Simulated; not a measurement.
# Pr2O2Br2Cl, r2SCAN: a self-consistent calculation at fixed positions

Program: an electronic-structure code (development build), plane waves with its own PAW datasets. The cell is a crystal's, with a point defect. It was generated, and needn't be a real material.

## Input

Lengths are in Å, energies in eV and positions fractional. Keys for the starting density, mixing and convergence are left out.

```yaml
crystal:
  lattice:
    - [4.307912, 0.042944, -0.037468]
    - [0.042944, 4.305109, 0.015646]
    - [-0.068788, 0.028724, 7.945812]
  atoms:
    - { symbol: Pr, position: [0.232026, 0.228165, 0.142885] }
    - { symbol: Pr, position: [0.755122, 0.755835, 0.817071] }
    - { symbol: O, position: [0.802006, 0.236379, 0.010942] }
    - { symbol: O, position: [0.237423, 0.756663, 0.991975] }
    - { symbol: Br, position: [0.232928, 0.290395, 0.62876] }
    - { symbol: Br, position: [0.721246, 0.764842, 0.365238] }
    - { symbol: Cl, position: [0.160405, 0.678262, 0.565092] }
kpoints:
  mp_grid: { grid: [4, 4, 3], shift: [0.5, 0.5, 0.5] }
magnetization:
  spin_polarized: false
scf:
  occupations: { method: fermi_dirac }
  lower_state_search: standard
hamiltonian:
  pseudopotentials: { kind: paw }
  xc: r2scan
basis:
  ecutwfc: 500
```

## Result

- Free energy: -21704.6293 eV per cell, -3100.6613 eV per atom (its zero depends on the PAW datasets)
- Energy extrapolated to zero smearing: -21704.2637 eV per cell
- Valence electrons: 59
- k-points at the start of the run: 24
- Spin: not polarised

Electrons near each atom are the smooth valence density's integral over a sphere (radii in Å: Pr 1.40, O 0.95, Br 1.40, Cl 1.28). The spheres may overlap, only waves up to 11 Å⁻¹ are summed, and the values aren't ionic charges.

| Atom | Electrons |
|---|---|
| Pr 1 | 10.45 |
| Pr 2 | 10.39 |
| O 3 | 5.67 |
| O 4 | 5.63 |
| Br 5 | 7.02 |
| Br 6 | 6.21 |
| Cl 7 | 7.04 |

Long-wave Fourier components of the smooth valence density, as its integral over the cell times exp(-iG·r), in electrons:

| h k l | d, Å | Re | Im |
|---|---|---|---|
| 0 0 1 | 7.945 | 9.24 | 3.59 |
| 1 0 0 | 4.307 | 5.59 | -4.20 |
| 0 1 0 | 4.304 | -0.64 | 4.94 |
| 0 0 2 | 3.972 | 6.03 | -5.25 |
| 1 0 -1 | 3.814 | 5.21 | 0.26 |
| 0 1 1 | 3.797 | -5.33 | -7.63 |
| 0 1 -1 | 3.773 | 12.4 | -2.96 |
| 1 0 1 | 3.759 | -3.69 | 2.96 |
| 1 1 0 | 3.075 | -6.35 | 1.21 |
| 1 -1 0 | 3.014 | 4.58 | 2.55 |
| 1 0 -2 | 2.946 | 18.7 | -2.06 |
| 0 1 2 | 2.930 | -14.3 | 0.73 |
| 0 1 -2 | 2.908 | 12.7 | -2.01 |
| 1 0 2 | 2.895 | -12.7 | -7.43 |

This state isn't known to be the ground state.
